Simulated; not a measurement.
# S2Cu4La4, a composed functional: a self-consistent calculation at fixed positions

Program: an electronic-structure code (development build), plane waves with its own PAW datasets. The cell is a known structure type with other elements put in, at an estimated volume. It was generated, and needn't be a real material.

## Input

Lengths are in Å, energies in eV and positions fractional. Keys for the starting density, mixing and convergence are left out.

```yaml
crystal:
  lattice:
    - [7.804696, 0.0, 0.0]
    - [0.0, 7.804696, 0.0]
    - [0.0, 0.0, 3.999307]
  atoms:
    - { symbol: S, position: [0.0, 0.0, 0.0] }
    - { symbol: S, position: [0.5, 0.5, 0.0] }
    - { symbol: Cu, position: [0.38273, 0.88273, 0.0] }
    - { symbol: Cu, position: [0.11727, 0.38273, 0.0] }
    - { symbol: Cu, position: [0.61727, 0.11727, 0.0] }
    - { symbol: Cu, position: [0.88273, 0.61727, 0.0] }
    - { symbol: La, position: [0.17838, 0.67838, 0.5] }
    - { symbol: La, position: [0.32162, 0.17838, 0.5] }
    - { symbol: La, position: [0.82162, 0.32162, 0.5] }
    - { symbol: La, position: [0.67838, 0.82162, 0.5] }
kpoints:
  mp_grid: { grid: [3, 3, 5], shift: [0.0, 0.0, 0.0] }
magnetization:
  spin_polarized: false
scf:
  occupations: { method: fermi_dirac, width: 0.0567 }
  lower_state_search: "off"
hamiltonian:
  pseudopotentials: { kind: paw }
  xc: { exchange: slater, correlation: vwn5 }
basis:
  ecutwfc: 420
```

## Result

- Free energy: -52274.5035 eV per cell, -5227.4503 eV per atom (its zero depends on the PAW datasets)
- Energy extrapolated to zero smearing: -52274.4629 eV per cell
- Valence electrons: 132
- k-points at the start of the run: 9
- Spin: not polarised

Electrons near each atom are the smooth valence density's integral over a sphere (radii in Å: S 1.32, Cu 1.40, La 1.40). The spheres may overlap, only waves up to 11 Å⁻¹ are summed, and the values aren't ionic charges.

| Atom | Electrons |
|---|---|
| S 1 | 5.08 |
| S 2 | 5.08 |
| Cu 3 | 18.49 |
| Cu 4 | 18.49 |
| Cu 5 | 18.49 |
| Cu 6 | 18.49 |
| La 7 | 8.19 |
| La 8 | 8.19 |
| La 9 | 8.19 |
| La 10 | 8.19 |

Long-wave Fourier components of the smooth valence density, as its integral over the cell times exp(-iG·r), in electrons:

| h k l | d, Å | Re | Im |
|---|---|---|---|
| 1 1 0 | 5.519 | -34.8 | 0.00 |
| 1 -1 0 | 5.519 | -34.8 | 0.00 |
| 0 0 1 | 3.999 | 48.9 | 0.00 |
| 0 2 0 | 3.902 | -0.47 | 0.00 |
| 2 0 0 | 3.902 | -0.47 | 0.00 |
| 1 2 0 | 3.490 | 27.5 | 0.00 |
| 1 -2 0 | 3.490 | -27.5 | 0.00 |
| 2 1 0 | 3.490 | -27.5 | 0.00 |
| 2 -1 0 | 3.490 | 27.5 | 0.00 |
| 1 1 1 | 3.238 | -23.6 | 0.00 |
| 1 1 -1 | 3.238 | -23.6 | 0.00 |
| 1 -1 1 | 3.238 | -23.6 | 0.00 |
| 1 -1 -1 | 3.238 | -23.6 | 0.00 |
| 0 2 1 | 2.793 | 18.7 | 0.00 |

This state isn't known to be the ground state.
